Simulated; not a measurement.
# C4N8Hg4, r2SCAN: a self-consistent calculation at fixed positions

Program: an electronic-structure code (development build), plane waves with its own PAW datasets. The cell matches entry 4344236 of the Crystallography Open Database, at 1.045 times its volume per atom.

## Input

Lengths are in Å, energies in eV and positions fractional. Keys for the starting density, mixing and convergence are left out.

```yaml
crystal:
  lattice:
    - [6.953832, 0.0, 0.0]
    - [0.0, 7.083326, 0.0]
    - [-2.220566, 0.0, 5.177961]
  atoms:
    - { symbol: C, position: [0.2313, 0.1197, 0.4342] }
    - { symbol: C, position: [0.2687, 0.6197, 0.5658] }
    - { symbol: C, position: [0.7687, 0.8803, 0.5658] }
    - { symbol: C, position: [0.7313, 0.3803, 0.4342] }
    - { symbol: "N", position: [0.218, 0.1267, 0.1846] }
    - { symbol: "N", position: [0.282, 0.6267, 0.8154] }
    - { symbol: "N", position: [0.782, 0.8733, 0.8154] }
    - { symbol: "N", position: [0.718, 0.3733, 0.1846] }
    - { symbol: "N", position: [0.2996, 0.122, 0.6536] }
    - { symbol: "N", position: [0.2004, 0.622, 0.3464] }
    - { symbol: "N", position: [0.7004, 0.878, 0.3464] }
    - { symbol: "N", position: [0.7996, 0.378, 0.6536] }
    - { symbol: Hg, position: [0.7578, 0.1338, 0.9949] }
    - { symbol: Hg, position: [0.7422, 0.6338, 0.0051] }
    - { symbol: Hg, position: [0.2422, 0.8662, 0.0051] }
    - { symbol: Hg, position: [0.2578, 0.3662, 0.9949] }
kpoints:
  mp_grid: { grid: [3, 3, 4], shift: [0.5, 0.5, 0.5] }
magnetization:
  spin_polarized: false
scf:
  occupations: { method: fermi_dirac }
  lower_state_search: "off"
hamiltonian:
  pseudopotentials: { kind: paw }
  xc: r2scan
basis:
  ecutwfc: 500
```

## Result

- Free energy: -59386.9108 eV per cell, -3711.6819 eV per atom (its zero depends on the PAW datasets)
- Energy extrapolated to zero smearing: -59386.9107 eV per cell
- Valence electrons: 136
- k-points at the start of the run: 12
- Spin: not polarised

Electrons near each atom are the smooth valence density's integral over a sphere (radii in Å: C 1.06, N 1.02, Hg 1.40). The spheres may overlap, only waves up to 11 Å⁻¹ are summed, and the values aren't ionic charges.

| Atom | Electrons |
|---|---|
| C 1 | 5.13 |
| C 2 | 5.13 |
| C 3 | 5.13 |
| C 4 | 5.13 |
| N 5 | 5.14 |
| N 6 | 5.14 |
| N 7 | 5.14 |
| N 8 | 5.14 |
| N 9 | 5.41 |
| N 10 | 5.41 |
| N 11 | 5.41 |
| N 12 | 5.41 |
| Hg 13 | 18.58 |
| Hg 14 | 18.58 |
| Hg 15 | 18.58 |
| Hg 16 | 18.58 |

Long-wave Fourier components of the smooth valence density, as its integral over the cell times exp(-iG·r), in electrons:

| h k l | d, Å | Re | Im |
|---|---|---|---|
| 0 0 1 | 5.178 | 52.3 | 0.00 |
| 1 1 0 | 4.745 | 1.68 | 0.00 |
| 1 -1 0 | 4.745 | 1.68 | 0.00 |
| 0 1 1 | 4.180 | -2.92 | 0.00 |
| 0 1 -1 | 4.180 | 2.92 | 0.00 |
| 1 1 -1 | 4.156 | 9.68 | 0.00 |
| 1 -1 -1 | 4.156 | 9.68 | 0.00 |
| 0 2 0 | 3.542 | -5.23 | 0.00 |
| 2 0 -1 | 3.379 | -30.6 | 0.00 |
| 2 0 0 | 3.196 | -85.5 | 0.00 |
| 1 2 0 | 3.098 | 14.9 | 0.00 |
| 1 -2 0 | 3.098 | -14.9 | 0.00 |
| 1 1 1 | 3.078 | -0.67 | 0.00 |
| 1 -1 1 | 3.078 | -0.67 | 0.00 |

This state isn't known to be the ground state.
